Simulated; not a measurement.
# SbMn3N, PBE with spin-orbit coupling: a self-consistent calculation at fixed positions

Program: an electronic-structure code (development build), plane waves with its own PAW datasets. The cell is a known structure type with other elements put in, at an estimated volume. It was generated, and needn't be a real material.

## Input

Lengths are in Å, energies in eV and positions fractional. Keys for the starting density, mixing and convergence are left out.

```yaml
crystal:
  lattice:
    - [4.164727, 0.0, 0.0]
    - [0.0, 4.164727, 0.0]
    - [0.0, 0.0, 4.164727]
  atoms:
    - { symbol: Sb, position: [0.0, 0.0, 0.0] }
    - { symbol: Mn, position: [0.0, 0.5, 0.5] }
    - { symbol: Mn, position: [0.5, 0.0, 0.5] }
    - { symbol: Mn, position: [0.5, 0.5, 0.0] }
    - { symbol: "N", position: [0.5, 0.5, 0.5] }
kpoints:
  mp_grid: { grid: [4, 4, 4], shift: [0.0, 0.0, 0.0] }
magnetization:
  noncollinear: true
  spin_orbit: true
scf:
  occupations: { method: fermi_dirac }
hamiltonian:
  pseudopotentials: { kind: paw_fr }
  xc: pbe
basis:
  ecutwfc: 420
```

## Result

- Free energy: -18566.2517 eV per cell, -3713.2503 eV per atom (its zero depends on the PAW datasets)
- Energy extrapolated to zero smearing: -18566.0956 eV per cell
- Valence electrons: 65
- k-points at the start of the run: 10
- Spin: spinor wavefunctions, with every site's spin moment under 0.01 μB

Electrons near each atom are the smooth valence density's integral over a sphere (radii in Å: Sb 1.40, Mn 1.40, N 1.02). The spheres may overlap, only waves up to 11 Å⁻¹ are summed, and the values aren't ionic charges.

| Atom | Electrons |
|---|---|
| Sb 1 | 13.08 |
| Mn 2 | 14.51 |
| Mn 3 | 14.51 |
| Mn 4 | 14.51 |
| N 5 | 4.87 |

Long-wave Fourier components of the smooth valence density, as its integral over the cell times exp(-iG·r), in electrons:

| h k l | d, Å | Re | Im |
|---|---|---|---|
| 0 0 1 | 4.165 | -5.16 | 0.00 |
| 0 1 0 | 4.165 | -5.16 | 0.00 |
| 1 0 0 | 4.165 | -5.16 | 0.00 |
| 0 1 1 | 2.945 | 1.65 | 0.00 |
| 0 1 -1 | 2.945 | 1.65 | 0.00 |
| 1 0 1 | 2.945 | 1.65 | 0.00 |
| 1 0 -1 | 2.945 | 1.65 | 0.00 |
| 1 1 0 | 2.945 | 1.65 | 0.00 |
| 1 -1 0 | 2.945 | 1.65 | 0.00 |
| 1 1 1 | 2.405 | 31.1 | 0.00 |
| 1 1 -1 | 2.405 | 31.1 | 0.00 |
| 1 -1 1 | 2.405 | 31.1 | 0.00 |
| 1 -1 -1 | 2.405 | 31.1 | 0.00 |
| 0 0 2 | 2.082 | 31.7 | 0.00 |

A later search on this cell and these settings reached a state 409 meV per atom lower, so the state above isn't the ground state.
